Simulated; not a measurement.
# Au2Nd2Tl4, a composed functional: a self-consistent calculation at fixed positions

Program: an electronic-structure code (development build), plane waves with its own PAW datasets. The cell is a known structure type with other elements put in, then strained and with its atoms displaced. It was generated, and needn't be a real material.

## Input

Lengths are in Å, energies in eV and positions fractional. Keys for the starting density, mixing and convergence are left out.

```yaml
crystal:
  lattice:
    - [4.548111, 0.018404, 0.012368]
    - [2.251854, -5.479586, 0.031459]
    - [-0.022479, 0.038082, -8.361546]
  atoms:
    - { symbol: Au, position: [0.29785, 0.438888, 0.74993] }
    - { symbol: Au, position: [0.738806, 0.591788, 0.264858] }
    - { symbol: Nd, position: [0.570556, 0.868259, 0.733731] }
    - { symbol: Nd, position: [0.458806, 0.153002, 0.257404] }
    - { symbol: Tl, position: [0.151359, 0.693382, 0.489219] }
    - { symbol: Tl, position: [0.847684, 0.310669, 0.946816] }
    - { symbol: Tl, position: [0.877524, 0.305713, 0.557151] }
    - { symbol: Tl, position: [0.118177, 0.726094, 0.031566] }
kpoints:
  mp_grid: { grid: [4, 4, 2], shift: [0.5, 0.5, 0.5] }
magnetization:
  spin_polarized: false
scf:
  occupations: { method: fermi_dirac }
  lower_state_search: "off"
hamiltonian:
  pseudopotentials: { kind: paw }
  xc: { exchange: rpw86, correlation: vwn5 }
basis:
  ecutwfc: 420
```

## Result

- Free energy: -88057.3530 eV per cell, -11007.1691 eV per atom (its zero depends on the PAW datasets)
- Energy extrapolated to zero smearing: -88056.9005 eV per cell
- Valence electrons: 118
- k-points at the start of the run: 16
- Spin: not polarised

Electrons near each atom are the smooth valence density's integral over a sphere (radii in Å: Au 1.40, Nd 1.40, Tl 1.40). The spheres may overlap, only waves up to 11 Å⁻¹ are summed, and the values aren't ionic charges.

| Atom | Electrons |
|---|---|
| Au 1 | 18.07 |
| Au 2 | 17.91 |
| Nd 3 | 11.58 |
| Nd 4 | 11.52 |
| Tl 5 | 11.52 |
| Tl 6 | 11.42 |
| Tl 7 | 11.47 |
| Tl 8 | 11.40 |

Long-wave Fourier components of the smooth valence density, as its integral over the cell times exp(-iG·r), in electrons:

| h k l | d, Å | Re | Im |
|---|---|---|---|
| 0 0 1 | 8.361 | -3.61 | 4.93 |
| 0 1 0 | 5.489 | -28.2 | 2.54 |
| 0 1 -1 | 4.608 | -5.80 | 1.44 |
| 0 1 1 | 4.569 | 9.60 | -3.01 |
| 1 0 0 | 4.214 | 1.69 | 2.45 |
| 1 1 0 | 4.190 | -4.56 | 3.36 |
| 0 0 2 | 4.181 | -15.4 | -0.97 |
| 1 0 -1 | 3.765 | -14.0 | 1.16 |
| 1 0 1 | 3.761 | 16.8 | 0.36 |
| 1 1 -1 | 3.759 | 13.2 | -4.06 |
| 1 1 1 | 3.733 | -7.76 | 7.28 |
| 0 1 -2 | 3.341 | 3.35 | 4.29 |
| 0 1 2 | 3.311 | 7.44 | -0.90 |
| 1 1 -2 | 2.972 | 28.0 | -1.02 |

This state isn't known to be the ground state.
